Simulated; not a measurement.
# O6Ba2MoCo, PBE +U: a self-consistent calculation at fixed positions

Program: an electronic-structure code (development build), plane waves with its own PAW datasets. The cell is strained, with displaced atoms. It was generated, and needn't be a real material.

## Input

Lengths are in Å, energies in eV and positions fractional. Keys for the starting density, mixing and convergence are left out.

```yaml
crystal:
  lattice:
    - [0.06634, 4.070126, 4.014688]
    - [4.109565, 0.007558, 4.07347]
    - [4.062022, 4.081365, 0.055101]
  atoms:
    - { symbol: O, position: [0.7409, 0.23581, 0.288254] }
    - { symbol: O, position: [0.239922, 0.775715, 0.246866] }
    - { symbol: O, position: [0.251127, 0.748318, 0.728698] }
    - { symbol: O, position: [0.712615, 0.261614, 0.765306] }
    - { symbol: O, position: [0.240782, 0.284929, 0.712373] }
    - { symbol: O, position: [0.747051, 0.721733, 0.29012] }
    - { symbol: Ba, position: [0.262958, 0.25899, 0.243632] }
    - { symbol: Ba, position: [0.750471, 0.736358, 0.751741] }
    - { symbol: Mo, position: [0.540104, 0.473559, 0.497852], spin: 2.0 }
    - { symbol: Co, position: [0.003468, 0.993349, 0.999705], spin: -3.0 }
kpoints:
  mp_grid: { grid: [4, 4, 4], shift: [0.5, 0.0, 0.5] }
magnetization:
  spin_polarized: true
scf:
  occupations: { method: gaussian, width: 0.019 }
  lower_state_search: "off"
hamiltonian:
  pseudopotentials: { kind: paw }
  xc: pbe
  hubbard:
    projectors: all-electron-ortho-atomic
    sites: [{ species: Mo, l: d, u_eff: 1.78 }]
basis:
  ecutwfc: 420
```

## Result

- Free energy: -25390.0110 eV per cell, -2539.0011 eV per atom (its zero depends on the PAW datasets)
- Energy extrapolated to zero smearing: -25390.0109 eV per cell
- Valence electrons: 87
- k-points at the start of the run: 32
- Spin: collinear
- Total spin moment of the cell: about -3.0 μB

Electrons near each atom are the smooth valence density's integral over a sphere (radii in Å: O 0.95, Ba 1.40, Mo 1.40, Co 1.39). The spheres may overlap, only waves up to 11 Å⁻¹ are summed, and the values aren't ionic charges. The spin moments are the program's own, from other spheres that don't overlap.

| Atom | Electrons | Spin moment, μB |
|---|---|---|
| O 1 | 5.76 | -0.04 |
| O 2 | 5.63 | -0.16 |
| O 3 | 5.66 | -0.09 |
| O 4 | 5.78 | -0.04 |
| O 5 | 5.68 | -0.06 |
| O 6 | 5.75 | -0.04 |
| Ba 7 | 7.42 | 0.00 |
| Ba 8 | 7.42 | 0.00 |
| Mo 9 | 13.82 | 0.01 |
| Co 10 | 16.50 | -2.41 |

Eigenvalues of the Hubbard occupation matrices (spin up; spin down):

- Mo 9 4d: 0.40 0.40 0.42 0.43 0.44; 0.40 0.40 0.41 0.42 0.42

Long-wave Fourier components of the smooth valence density, as its integral over the cell times exp(-iG·r), in electrons:

| h k l | d, Å | Re | Im |
|---|---|---|---|
| 1 1 1 | 4.723 | 3.97 | 0.97 |
| 0 1 0 | 4.711 | 2.24 | -0.97 |
| 0 0 1 | 4.637 | 0.56 | 0.05 |
| 1 0 0 | 4.620 | 3.07 | 1.87 |
| 1 0 1 | 4.072 | 22.6 | -3.40 |
| 0 1 1 | 4.051 | 23.1 | 0.14 |
| 1 1 0 | 4.015 | 23.3 | 0.66 |
| 1 2 1 | 2.893 | 16.9 | -0.14 |
| 1 1 2 | 2.879 | 16.9 | 0.53 |
| 1 -1 0 | 2.865 | 16.2 | -5.67 |
| 0 1 -1 | 2.861 | 17.3 | 3.28 |
| 2 1 1 | 2.858 | 16.6 | -3.89 |
| 1 0 -1 | 2.812 | 16.4 | -1.95 |
| 1 2 2 | 2.464 | 7.10 | 0.15 |

This state isn't known to be the ground state.
